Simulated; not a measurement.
# Cu3Sn3Au3, PBE: a self-consistent calculation at fixed positions

Program: an electronic-structure code (development build), plane waves with its own PAW datasets. The cell is a known structure type with other elements put in, then strained and with its atoms displaced. It was generated, and needn't be a real material.

## Input

Lengths are in Å, energies in eV and positions fractional. Keys for the starting density, mixing and convergence are left out.

```yaml
crystal:
  lattice:
    - [2.357058, 4.024663, -0.181307]
    - [-2.209144, 3.939265, -0.071519]
    - [-0.249109, -0.331202, 10.194507]
  atoms:
    - { symbol: Cu, position: [0.335495, 0.332589, 0.184129] }
    - { symbol: Cu, position: [0.333807, 0.324298, 0.817548] }
    - { symbol: Sn, position: [0.329177, 0.336642, 0.500399] }
    - { symbol: Au, position: [0.999612, 0.008747, 0.332791] }
    - { symbol: Au, position: [0.011132, 0.991274, 0.668438] }
    - { symbol: Au, position: [0.0015, 0.998854, 0.997729] }
    - { symbol: Cu, position: [0.668948, 0.660325, 0.504518] }
    - { symbol: Sn, position: [0.665872, 0.673878, 0.145416] }
    - { symbol: Sn, position: [0.664641, 0.659846, 0.850498] }
kpoints:
  mp_grid: { grid: [5, 5, 2], shift: [0.0, 0.0, 0.0] }
magnetization:
  spin_polarized: false
scf:
  occupations: { method: fermi_dirac }
  lower_state_search: "off"
hamiltonian:
  pseudopotentials: { kind: paw }
  xc: pbe
basis:
  ecutwfc: 420
```

## Result

- Free energy: -77394.6348 eV per cell, -8599.4039 eV per atom (its zero depends on the PAW datasets)
- Energy extrapolated to zero smearing: -77394.5765 eV per cell
- Valence electrons: 156
- k-points at the start of the run: 26
- Spin: not polarised

Electrons near each atom are the smooth valence density's integral over a sphere (radii in Å: Cu 1.40, Sn 1.40, Au 1.40). The spheres may overlap, only waves up to 11 Å⁻¹ are summed, and the values aren't ionic charges.

| Atom | Electrons |
|---|---|
| Cu 1 | 18.29 |
| Cu 2 | 18.31 |
| Sn 3 | 12.21 |
| Au 4 | 17.70 |
| Au 5 | 17.70 |
| Au 6 | 17.75 |
| Cu 7 | 18.30 |
| Sn 8 | 12.21 |
| Sn 9 | 12.23 |

Long-wave Fourier components of the smooth valence density, as its integral over the cell times exp(-iG·r), in electrons:

| h k l | d, Å | Re | Im |
|---|---|---|---|
| 0 0 1 | 10.171 | -0.57 | 1.01 |
| 0 0 2 | 5.085 | -1.26 | -0.37 |
| 1 0 0 | 4.016 | 3.79 | -6.43 |
| 1 1 0 | 3.974 | 3.53 | 3.71 |
| 0 1 0 | 3.897 | 3.73 | -6.00 |
| 1 0 -1 | 3.832 | -0.34 | -6.25 |
| 1 1 -1 | 3.783 | -0.75 | 7.23 |
| 0 1 1 | 3.650 | 0.62 | -6.57 |
| 1 0 1 | 3.646 | 0.52 | -6.38 |
| 0 1 -1 | 3.628 | 2.93 | -6.67 |
| 1 1 1 | 3.625 | 1.14 | 7.08 |
| 0 0 3 | 3.390 | -31.3 | 1.44 |
| 1 0 -2 | 3.270 | 0.57 | 18.1 |
| 1 1 -2 | 3.231 | 0.78 | -19.2 |

This state isn't known to be the ground state.
